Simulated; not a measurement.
# LaSi2Co2, PBE: a self-consistent calculation at fixed positions

Program: an electronic-structure code (development build), plane waves with its own PAW datasets. The cell matches entry 1521864 of the Crystallography Open Database, at 0.986 times its volume per atom.

## Input

Lengths are in Å, energies in eV and positions fractional. Keys for the starting density, mixing and convergence are left out.

```yaml
crystal:
  lattice:
    - [0.0, 3.998961, 0.0]
    - [3.998961, 0.0, 0.0]
    - [1.999481, 1.999481, -5.016119]
  atoms:
    - { symbol: La, position: [0.0, 0.0, 0.0] }
    - { symbol: Si, position: [0.38, 0.38, 0.24] }
    - { symbol: Si, position: [0.62, 0.62, 0.76] }
    - { symbol: Co, position: [0.75, 0.25, 0.5] }
    - { symbol: Co, position: [0.25, 0.75, 0.5] }
kpoints:
  mp_grid: { grid: [5, 5, 4], shift: [0.5, 0.5, 0.0] }
magnetization:
  spin_polarized: false
scf:
  occupations: { method: fermi_dirac }
  lower_state_search: "off"
hamiltonian:
  pseudopotentials: { kind: paw }
  xc: pbe
basis:
  ecutwfc: 420
```

## Result

- Free energy: -17777.3616 eV per cell, -3555.4723 eV per atom (its zero depends on the PAW datasets)
- Energy extrapolated to zero smearing: -17777.2978 eV per cell
- Valence electrons: 53
- k-points at the start of the run: 33
- Spin: not polarised

Electrons near each atom are the smooth valence density's integral over a sphere (radii in Å: La 1.40, Si 1.40, Co 1.39). The spheres may overlap, only waves up to 11 Å⁻¹ are summed, and the values aren't ionic charges.

| Atom | Electrons |
|---|---|
| La 1 | 8.32 |
| Si 2 | 3.71 |
| Si 3 | 3.71 |
| Co 4 | 16.78 |
| Co 5 | 16.78 |

Long-wave Fourier components of the smooth valence density, as its integral over the cell times exp(-iG·r), in electrons:

| h k l | d, Å | Re | Im |
|---|---|---|---|
| 0 0 1 | 5.016 | -22.6 | 0.00 |
| 0 1 0 | 3.715 | 2.95 | 0.00 |
| 0 1 1 | 3.715 | 2.95 | 0.00 |
| 1 0 0 | 3.715 | 2.95 | 0.00 |
| 1 0 1 | 3.715 | 2.95 | 0.00 |
| 1 1 1 | 2.828 | -19.1 | 0.00 |
| 1 -1 0 | 2.828 | -19.1 | 0.00 |
| 0 1 2 | 2.565 | 3.72 | 0.00 |
| 0 1 -1 | 2.565 | 3.71 | 0.00 |
| 1 0 2 | 2.565 | 3.72 | 0.00 |
| 1 0 -1 | 2.565 | 3.71 | 0.00 |
| 0 0 2 | 2.508 | 24.2 | 0.00 |
| 1 1 0 | 2.463 | 25.1 | 0.00 |
| 1 1 2 | 2.463 | 25.1 | 0.00 |

This state isn't known to be the ground state.
